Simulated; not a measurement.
# Os4RuHo, PBE with spin-orbit coupling: a self-consistent calculation at fixed positions

Program: an electronic-structure code (development build), plane waves with its own PAW datasets. The cell is a crystal's, with a point defect. It was generated, and needn't be a real material.

## Input

Lengths are in Å, energies in eV and positions fractional. Keys for the starting density, mixing and convergence are left out.

```yaml
crystal:
  lattice:
    - [5.238396, 0.047882, 0.043315]
    - [-2.577731, 4.675671, -0.06703]
    - [0.034362, -0.041562, 4.012028]
  atoms:
    - { symbol: Os, position: [0.334755, 0.673629, 0.009358], spin: 2, spin_axis: [0.00856, -0.01036, 0.99991] }
    - { symbol: Ru, position: [0.667093, 0.338896, 0.000745], spin: 2, spin_axis: [0.00856, -0.01036, 0.99991] }
    - { symbol: Os, position: [0.470098, 0.981075, 0.482073], spin: 2, spin_axis: [0.00856, -0.01036, 0.99991] }
    - { symbol: Os, position: [0.506933, 0.493131, 0.498483], spin: 2, spin_axis: [0.00856, -0.01036, 0.99991] }
    - { symbol: Os, position: [0.010157, 0.496126, 0.499895], spin: 2, spin_axis: [0.00856, -0.01036, 0.99991] }
    - { symbol: Ho, position: [0.0011, 0.988115, 0.011574], spin: 4, spin_axis: [0.00856, -0.01036, 0.99991] }
kpoints:
  mp_grid: { grid: [4, 4, 5], shift: [0.0, 0.5, 0.5] }
magnetization:
  noncollinear: true
  spin_orbit: true
scf:
  occupations: { method: fermi_dirac }
hamiltonian:
  pseudopotentials: { kind: paw_fr }
  xc: pbe
basis:
  ecutwfc: 420
```

## Result

- Free energy: -62865.7601 eV per cell, -10477.6267 eV per atom (its zero depends on the PAW datasets)
- Energy extrapolated to zero smearing: -62865.6103 eV per cell
- Valence electrons: 101
- k-points at the start of the run: 80
- Spin: spinor wavefunctions
- Total spin moment of the cell: about (1.5, 3.2, 0.3) μB

Electrons near each atom are the smooth valence density's integral over a sphere (radii in Å: Os 1.40, Ru 1.40, Ho 1.40). The spheres may overlap, only waves up to 11 Å⁻¹ are summed, and the values aren't ionic charges. The spin moments are the program's own, under a smooth weight round each atom that overlaps its neighbours', so an atom can show some of a neighbour's spin and they needn't add up to the total.

| Atom | Electrons | Spin moment (x, y, z), μB |
|---|---|---|
| Os 1 | 15.41 | 0.01, 0.01, 0.00 |
| Ru 2 | 15.63 | 0.01, 0.02, 0.00 |
| Os 3 | 15.28 | -0.01, -0.01, 0.00 |
| Os 4 | 15.30 | -0.01, -0.02, 0.00 |
| Os 5 | 15.28 | 0.00, -0.02, -0.01 |
| Ho 6 | 18.90 | 1.44, 3.06, 0.29 |

Long-wave Fourier components of the smooth valence density, as its integral over the cell times exp(-iG·r), in electrons:

| h k l | d, Å | Re | Im |
|---|---|---|---|
| 0 1 0 | 4.698 | -8.13 | 2.13 |
| 1 0 0 | 4.611 | -7.88 | -2.32 |
| 1 -1 0 | 4.540 | -7.99 | -2.95 |
| 0 0 1 | 4.011 | 4.93 | -3.32 |
| 0 1 -1 | 3.082 | 12.9 | 2.08 |
| 1 -1 1 | 3.043 | 13.4 | -1.05 |
| 1 0 1 | 3.034 | 12.4 | 2.81 |
| 0 1 1 | 3.021 | 13.9 | -1.25 |
| 1 0 -1 | 3.018 | 13.6 | 1.97 |
| 1 -1 -1 | 2.970 | 12.6 | -1.62 |
| 1 1 0 | 2.710 | 21.4 | -2.05 |
| 1 -2 0 | 2.667 | 20.6 | -0.10 |
| 2 -1 0 | 2.619 | 20.3 | 3.58 |
| 0 2 0 | 2.349 | 23.6 | 5.28 |

This state isn't known to be the ground state. An open f shell has many self-consistent states, and a run often ends in a higher one.
